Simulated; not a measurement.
# AgSbLi2, LDA: a self-consistent calculation at fixed positions

Program: an electronic-structure code (development build), plane waves with its own PAW datasets. The cell is a known structure type with other elements put in, at an estimated volume, with no exact symmetry. It was generated, and needn't be a real material.

## Input

Lengths are in Å, energies in eV and positions fractional. Keys for the starting density, mixing and convergence are left out.

```yaml
crystal:
  lattice:
    - [0.0575561, 3.21810729, 3.21862685]
    - [3.30600012, 0.00584945, 3.27033351]
    - [3.26077605, 3.22458989, 0.05107351]
  atoms:
    - { symbol: Ag, position: [0.785653, 0.74822, 0.745279] }
    - { symbol: Sb, position: [0.002036, 0.955015, 0.020755] }
    - { symbol: Li, position: [0.236993, 0.27646, 0.221937] }
    - { symbol: Li, position: [0.543038, 0.41575, 0.539862] }
kpoints:
  mp_grid: { grid: [5, 5, 5], shift: [0.0, 0.0, 0.0] }
magnetization:
  spin_polarized: false
scf:
  occupations: { method: fermi_dirac }
  lower_state_search: "off"
hamiltonian:
  pseudopotentials: { kind: paw }
  xc: lda
basis:
  ecutwfc: 420
```

## Result

- Free energy: -14198.9469 eV per cell, -3549.7367 eV per atom (its zero depends on the PAW datasets)
- Energy extrapolated to zero smearing: -14198.9434 eV per cell
- Valence electrons: 40
- k-points at the start of the run: 63
- Spin: not polarised

Electrons near each atom are the smooth valence density's integral over a sphere (radii in Å: Ag 1.40, Sb 1.40, Li 1.40). The spheres may overlap, only waves up to 11 Å⁻¹ are summed, and the values aren't ionic charges.

| Atom | Electrons |
|---|---|
| Ag 1 | 18.22 |
| Sb 2 | 13.31 |
| Li 3 | 2.82 |
| Li 4 | 2.73 |

Long-wave Fourier components of the smooth valence density, as the integral over the cell of the density times exp(-iG·r), in electrons:

| h k l | d, Å | Re | Im |
|---|---|---|---|
| 1 1 1 | 3.774 | 5.54 | -10.8 |
| 0 1 0 | 3.765 | 7.82 | 14.3 |
| 0 0 1 | 3.696 | 8.28 | 11.5 |
| 1 0 0 | 3.686 | 11.8 | 12.3 |
| 0 1 1 | 3.253 | -4.01 | 1.43 |
| 1 0 1 | 3.218 | -3.86 | -0.25 |
| 1 1 0 | 3.218 | -3.92 | 6.00 |
| 1 2 1 | 2.325 | 19.1 | 1.79 |
| 1 1 2 | 2.292 | 19.6 | -1.41 |
| 1 -1 0 | 2.284 | 18.6 | -4.99 |
| 0 1 -1 | 2.276 | 18.5 | 3.08 |
| 2 1 1 | 2.275 | 18.7 | -3.18 |
| 1 0 -1 | 2.252 | 19.1 | -1.84 |
| 1 2 2 | 1.977 | 5.39 | 7.85 |

This state isn't known to be the ground state.
